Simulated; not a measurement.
# Eu2As2Mn2F2, PBE: a self-consistent calculation at fixed positions

Program: an electronic-structure code (development build), plane waves with its own PAW datasets. The cell is strained, with displaced atoms. It was generated, and needn't be a real material.

## Input

Lengths are in Å, energies in eV and positions fractional. Keys for the starting density, mixing and convergence are left out.

```yaml
crystal:
  lattice:
    - [4.078012, -0.011141, -0.049975]
    - [-0.011141, 4.116586, -0.014531]
    - [-0.110124, -0.032021, 9.144781]
  atoms:
    - { symbol: Eu, position: [0.479252, 0.014592, 0.354828] }
    - { symbol: Eu, position: [0.991363, 0.447476, 0.653446] }
    - { symbol: As, position: [0.986509, 0.500489, 0.158762] }
    - { symbol: As, position: [0.524495, 0.976924, 0.819672] }
    - { symbol: Mn, position: [0.992085, 0.999698, 0.01442] }
    - { symbol: Mn, position: [0.492573, 0.538025, 0.998571] }
    - { symbol: F, position: [0.540214, 0.498154, 0.499035] }
    - { symbol: F, position: [0.001327, 0.973974, 0.489065] }
kpoints:
  mp_grid: { grid: [5, 5, 2], shift: [0.5, 0.0, 0.5] }
magnetization:
  spin_polarized: false
scf:
  occupations: { method: fermi_dirac }
  lower_state_search: "off"
hamiltonian:
  pseudopotentials: { kind: paw }
  xc: pbe
basis:
  ecutwfc: 420
```

## Result

- Free energy: -36652.9765 eV per cell, -4581.6221 eV per atom (its zero depends on the PAW datasets)
- Energy extrapolated to zero smearing: -36651.9893 eV per cell
- Valence electrons: 108
- k-points at the start of the run: 25
- Spin: not polarised

Electrons near each atom are the smooth valence density's integral over a sphere (radii in Å: Eu 1.40, As 1.40, Mn 1.40, F 0.96). The spheres may overlap, only waves up to 11 Å⁻¹ are summed, and the values aren't ionic charges.

| Atom | Electrons |
|---|---|
| Eu 1 | 14.72 |
| Eu 2 | 14.72 |
| As 3 | 14.23 |
| As 4 | 14.09 |
| Mn 5 | 14.37 |
| Mn 6 | 14.36 |
| F 7 | 6.73 |
| F 8 | 6.73 |

Long-wave Fourier components of the smooth valence density, as its integral over the cell times exp(-iG·r), in electrons:

| h k l | d, Å | Re | Im |
|---|---|---|---|
| 0 0 1 | 9.143 | 10.4 | -0.26 |
| 0 0 2 | 4.571 | 16.7 | -2.50 |
| 0 1 0 | 4.117 | 0.76 | 0.57 |
| 1 0 0 | 4.077 | 0.38 | 3.46 |
| 0 1 -1 | 3.764 | -2.65 | 4.96 |
| 1 0 -1 | 3.758 | 4.01 | 3.43 |
| 0 1 1 | 3.744 | -1.02 | 5.82 |
| 1 0 1 | 3.690 | -0.81 | -2.66 |
| 1 0 -2 | 3.080 | -0.20 | 37.3 |
| 0 1 -2 | 3.070 | 1.93 | -30.0 |
| 0 1 2 | 3.048 | -4.83 | 37.4 |
| 0 0 3 | 3.047 | 8.28 | -9.36 |
| 1 0 2 | 3.007 | 2.62 | -36.3 |
| 1 -1 0 | 2.905 | -7.05 | 3.57 |

This state isn't known to be the ground state.
